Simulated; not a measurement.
# O6Ga4, PBE: a self-consistent calculation at fixed positions

Program: an electronic-structure code (development build), plane waves with its own PAW datasets. The cell is a known structure type with other elements put in, at an estimated volume. It was generated, and needn't be a real material.

## Input

Lengths are in Å, energies in eV and positions fractional. Keys for the starting density, mixing and convergence are left out.

```yaml
crystal:
  lattice:
    - [2.7812, 4.704466, 0.0]
    - [2.7812, -4.704466, 0.0]
    - [0.0, 0.0, -4.978788]
  atoms:
    - { symbol: O, position: [0.2475, 0.2475, 0.5] }
    - { symbol: O, position: [0.7525, 0.7525, 0.0] }
    - { symbol: O, position: [0.6609, 0.0787, 0.4198] }
    - { symbol: O, position: [0.3391, 0.9213, 0.9198] }
    - { symbol: O, position: [0.9213, 0.3391, 0.9198] }
    - { symbol: O, position: [0.0787, 0.6609, 0.4198] }
    - { symbol: Ga, position: [0.3252, 0.996, 0.5665] }
    - { symbol: Ga, position: [0.6748, 0.004, 0.0665] }
    - { symbol: Ga, position: [0.004, 0.6748, 0.0665] }
    - { symbol: Ga, position: [0.996, 0.3252, 0.5665] }
kpoints:
  mp_grid: { grid: [4, 4, 4], shift: [0.5, 0.5, 0.0] }
magnetization:
  spin_polarized: false
scf:
  occupations: { method: fermi_dirac, width: 0.0229 }
  lower_state_search: "off"
hamiltonian:
  pseudopotentials: { kind: paw }
  xc: pbe
basis:
  ecutwfc: 420
```

## Result

- Free energy: -18537.8674 eV per cell, -1853.7867 eV per atom (its zero depends on the PAW datasets)
- Energy extrapolated to zero smearing: -18537.8674 eV per cell
- Valence electrons: 88
- k-points at the start of the run: 18
- Spin: not polarised

Electrons near each atom are the smooth valence density's integral over a sphere (radii in Å: O 0.95, Ga 1.40). The spheres may overlap, only waves up to 11 Å⁻¹ are summed, and the values aren't ionic charges.

| Atom | Electrons |
|---|---|
| O 1 | 5.96 |
| O 2 | 5.96 |
| O 3 | 5.88 |
| O 4 | 5.88 |
| O 5 | 5.88 |
| O 6 | 5.88 |
| Ga 7 | 14.15 |
| Ga 8 | 14.15 |
| Ga 9 | 14.15 |
| Ga 10 | 14.15 |

Long-wave Fourier components of the smooth valence density, as its integral over the cell times exp(-iG·r), in electrons:

| h k l | d, Å | Re | Im |
|---|---|---|---|
| 0 1 0 | 4.788 | 15.7 | 0.00 |
| 1 0 0 | 4.788 | 15.7 | 0.00 |
| 1 -1 0 | 4.705 | -28.2 | 0.00 |
| 0 1 1 | 3.451 | 8.48 | 21.8 |
| 0 1 -1 | 3.451 | -8.48 | 21.8 |
| 1 0 1 | 3.451 | 8.48 | 21.8 |
| 1 0 -1 | 3.451 | -8.48 | 21.8 |
| 1 1 0 | 2.781 | -24.8 | 0.00 |
| 1 -2 0 | 2.732 | -26.2 | 0.00 |
| 2 -1 0 | 2.732 | -26.2 | 0.00 |
| 0 0 2 | 2.489 | 38.2 | -10.7 |
| 1 1 1 | 2.428 | 19.2 | 13.2 |
| 1 1 -1 | 2.428 | -19.2 | 13.2 |
| 1 -2 1 | 2.395 | 14.6 | 10.1 |

This state isn't known to be the ground state.
